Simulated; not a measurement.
# Pd3Ce, r2SCAN +U: a self-consistent calculation at fixed positions

Program: an electronic-structure code (development build), plane waves with its own PAW datasets. The cell is a known structure type with other elements put in, then strained and with its atoms displaced. It was generated, and needn't be a real material.

## Input

Lengths are in Å, energies in eV and positions fractional. Keys for the starting density, mixing and convergence are left out.

```yaml
crystal:
  lattice:
    - [4.172703, 0.000985, 0.007737]
    - [0.000985, 4.172599, 0.00694]
    - [0.007737, 0.00694, 4.196825]
  atoms:
    - { symbol: Pd, position: [0.037108, 0.493785, 0.538311], spin: 1.0 }
    - { symbol: Pd, position: [0.484563, 0.009059, 0.523656], spin: 1.0 }
    - { symbol: Pd, position: [0.470092, 0.498835, 0.971974], spin: 1.0 }
    - { symbol: Ce, position: [0.997593, 0.988777, 0.024213], spin: 1.0 }
kpoints:
  mp_grid: { grid: [4, 4, 4], shift: [0.5, 0.5, 0.5] }
magnetization:
  spin_polarized: true
scf:
  occupations: { method: gaussian, width: 0.1319 }
hamiltonian:
  pseudopotentials: { kind: paw }
  xc: r2scan
  hubbard:
    projectors: all-electron-ortho-atomic
    sites:
      - { species: Ce, l: f, u_eff: 4.53 }
      - { species: Pd, l: d, u_eff: 3.65 }
basis:
  ecutwfc: 500
```

## Result

- Free energy: -27546.5173 eV per cell, -6886.6293 eV per atom (its zero depends on the PAW datasets)
- Energy extrapolated to zero smearing: -27546.5064 eV per cell
- Valence electrons: 66
- k-points at the start of the run: 32
- Spin: collinear
- Total spin moment of the cell: about 1.5 μB

Electrons near each atom are the smooth valence density's integral over a sphere (radii in Å: Pd 1.40, Ce 1.40). The spheres may overlap, only waves up to 11 Å⁻¹ are summed, and the values aren't ionic charges. The spin moments are the program's own, from other spheres that don't overlap.

| Atom | Electrons | Spin moment, μB |
|---|---|---|
| Pd 1 | 17.47 | 0.02 |
| Pd 2 | 17.44 | 0.03 |
| Pd 3 | 17.47 | 0.02 |
| Ce 4 | 9.39 | 1.05 |

Long-wave Fourier components of the smooth valence density, as its integral over the cell times exp(-iG·r), in electrons:

| h k l | d, Å | Re | Im |
|---|---|---|---|
| 0 0 1 | 4.197 | -7.12 | 7.00 |
| 1 0 0 | 4.173 | -7.45 | -7.27 |
| 0 1 0 | 4.173 | -7.41 | -0.98 |
| 1 0 1 | 2.965 | -5.14 | -0.05 |
| 0 1 1 | 2.964 | -6.94 | -2.43 |
| 0 1 -1 | 2.954 | -7.47 | 5.06 |
| 1 0 -1 | 2.954 | -7.53 | 3.29 |
| 1 1 0 | 2.951 | -7.14 | 4.38 |
| 1 -1 0 | 2.950 | -6.76 | 3.16 |
| 1 1 1 | 2.420 | 30.0 | -1.78 |
| 1 -1 1 | 2.414 | 29.6 | -1.89 |
| 1 -1 -1 | 2.413 | 31.0 | 2.90 |
| 1 1 -1 | 2.409 | 31.1 | 3.13 |
| 0 0 2 | 2.098 | 24.0 | -3.82 |

This state isn't known to be the ground state. An open f shell has many self-consistent states, and a run often ends in a higher one.
